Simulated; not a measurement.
# O4H8, a composed functional: a self-consistent calculation at fixed positions

Program: an electronic-structure code (development build), plane waves with its own PAW datasets. The cell is strained, with displaced atoms. It was generated, and needn't be a real material. It carries a charge of -1 e.

## Input

Lengths are in Å, energies in eV and positions fractional. Keys for the starting density, mixing and convergence are left out.

```yaml
crystal:
  lattice:
    - [0.025301, 4.392536, -0.011757]
    - [3.767359, -2.17434, -0.006225]
    - [0.017255, 0.014526, -5.382687]
  atoms:
    - { symbol: O, position: [0.370973, 0.334962, 0.82365] }
    - { symbol: O, position: [0.629089, 0.665442, 0.327567] }
    - { symbol: O, position: [0.961315, 0.340414, 0.174066] }
    - { symbol: O, position: [0.034078, 0.668643, 0.678869] }
    - { symbol: H, position: [0.163128, 0.340733, 0.99698] }
    - { symbol: H, position: [0.833181, 0.665231, 0.499281] }
    - { symbol: H, position: [0.251309, 0.00105, 0.751867] }
    - { symbol: H, position: [0.747513, 0.00871, 0.251772] }
    - { symbol: H, position: [0.707365, 0.500654, 0.745652] }
    - { symbol: H, position: [0.295187, 0.495588, 0.251066] }
    - { symbol: H, position: [0.799868, 0.506761, 0.25338] }
    - { symbol: H, position: [0.197508, 0.498588, 0.749006] }
kpoints:
  mp_grid: { grid: [5, 5, 4], shift: [0.5, 0.0, 0.0] }
magnetization:
  spin_polarized: false
scf:
  occupations: { method: fermi_dirac }
  lower_state_search: "off"
hamiltonian:
  pseudopotentials: { kind: paw }
  xc: { exchange: r2scan, correlation: pbesol }
total_charge: -1
basis:
  ecutwfc: 500
```

## Result

- Free energy: -2399.7756 eV per cell, -199.9813 eV per atom (its zero depends on the PAW datasets)
- Energy extrapolated to zero smearing: -2399.7610 eV per cell
- Valence electrons: 33
- k-points at the start of the run: 51
- Spin: not polarised

Electrons near each atom are the smooth valence density's integral over a sphere (radii in Å: O 0.95, H 0.66). The spheres may overlap, only waves up to 11 Å⁻¹ are summed, and the values aren't ionic charges.

| Atom | Electrons |
|---|---|
| O 1 | 5.80 |
| O 2 | 5.80 |
| O 3 | 5.81 |
| O 4 | 5.82 |
| H 5 | 0.68 |
| H 6 | 0.69 |
| H 7 | 0.62 |
| H 8 | 0.61 |
| H 9 | 0.65 |
| H 10 | 0.62 |
| H 11 | 0.67 |
| H 12 | 0.65 |

Long-wave Fourier components of the smooth valence density, as the integral over the cell of the density times exp(-iG·r), in electrons:

| h k l | d, Å | Re | Im |
|---|---|---|---|
| 0 0 1 | 5.383 | -0.02 | 0.14 |
| 1 0 0 | 3.817 | 3.53 | 0.15 |
| 0 1 0 | 3.780 | -12.2 | 0.13 |
| 1 -1 0 | 3.779 | 3.36 | -0.29 |
| 1 0 1 | 3.125 | 9.06 | -2.93 |
| 0 1 1 | 3.103 | -0.11 | -7.90 |
| 1 0 -1 | 3.102 | -8.65 | -3.07 |
| 1 -1 1 | 3.095 | 8.44 | 3.12 |
| 1 -1 -1 | 3.091 | -9.10 | 2.59 |
| 0 1 -1 | 3.084 | -0.09 | -8.11 |
| 0 0 2 | 2.691 | -11.6 | 0.17 |
| 1 0 2 | 2.208 | -0.95 | -9.08 |
| 0 1 2 | 2.199 | 4.34 | -0.07 |
| 1 1 0 | 2.197 | -4.81 | 0.05 |

This state isn't known to be the ground state.
